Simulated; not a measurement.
# FeSc3C4, r2SCAN: a self-consistent calculation at fixed positions

Program: an electronic-structure code (development build), plane waves with its own PAW datasets. The cell is strained, with displaced atoms. It was generated, and needn't be a real material.

## Input

Lengths are in Å, energies in eV and positions fractional. Keys for the starting density, mixing and convergence are left out.

```yaml
crystal:
  lattice:
    - [-0.12624, 4.417749, 0.077602]
    - [3.276134, -0.097058, -0.013511]
    - [1.599202, 2.053236, -5.86673]
  atoms:
    - { symbol: Fe, position: [0.991777, 0.462294, 0.001444] }
    - { symbol: Sc, position: [0.477164, 0.041049, 0.028781] }
    - { symbol: Sc, position: [0.792221, 0.848899, 0.401985] }
    - { symbol: Sc, position: [0.184939, 0.199371, 0.607711] }
    - { symbol: C, position: [0.453025, 0.652198, 0.733748] }
    - { symbol: C, position: [0.777154, 0.670471, 0.746001] }
    - { symbol: C, position: [0.536808, 0.380162, 0.237987] }
    - { symbol: C, position: [0.226043, 0.396872, 0.264841] }
kpoints:
  mp_grid: { grid: [4, 6, 3], shift: [0.0, 0.5, 0.5] }
magnetization:
  spin_polarized: false
scf:
  occupations: { method: fermi_dirac, width: 0.094 }
  lower_state_search: "off"
hamiltonian:
  pseudopotentials: { kind: paw }
  xc: r2scan
basis:
  ecutwfc: 500
```

## Result

- Free energy: -11916.1611 eV per cell, -1489.5201 eV per atom (its zero depends on the PAW datasets)
- Energy extrapolated to zero smearing: -11916.1086 eV per cell
- Valence electrons: 65
- k-points at the start of the run: 36
- Spin: not polarised

Electrons near each atom are the smooth valence density's integral over a sphere (radii in Å: Fe 1.40, Sc 1.40, C 1.06). The spheres may overlap, only waves up to 11 Å⁻¹ are summed, and the values aren't ionic charges.

| Atom | Electrons |
|---|---|
| Fe 1 | 16.15 |
| Sc 2 | 10.26 |
| Sc 3 | 10.12 |
| Sc 4 | 10.12 |
| C 5 | 4.17 |
| C 6 | 4.17 |
| C 7 | 4.49 |
| C 8 | 4.44 |

Long-wave Fourier components of the smooth valence density, as its integral over the cell times exp(-iG·r), in electrons:

| h k l | d, Å | Re | Im |
|---|---|---|---|
| 0 0 1 | 5.896 | 8.38 | -1.35 |
| 1 0 0 | 4.179 | 5.82 | -0.28 |
| 1 0 1 | 4.083 | 5.84 | 1.54 |
| 0 1 1 | 3.158 | -10.5 | -5.02 |
| 0 1 0 | 3.147 | -5.53 | -4.41 |
| 1 0 -1 | 2.987 | -1.67 | -2.25 |
| 0 0 2 | 2.948 | 11.5 | -3.23 |
| 1 0 2 | 2.884 | -0.81 | 2.59 |
| 1 -1 0 | 2.704 | -0.05 | 3.03 |
| 1 1 1 | 2.558 | 0.03 | -2.99 |
| 0 1 2 | 2.523 | -7.82 | -4.28 |
| 0 1 -1 | 2.506 | -8.05 | -2.93 |
| 1 -1 -1 | 2.483 | -23.1 | -4.09 |
| 1 -1 1 | 2.433 | -22.8 | -1.00 |

This state isn't known to be the ground state.
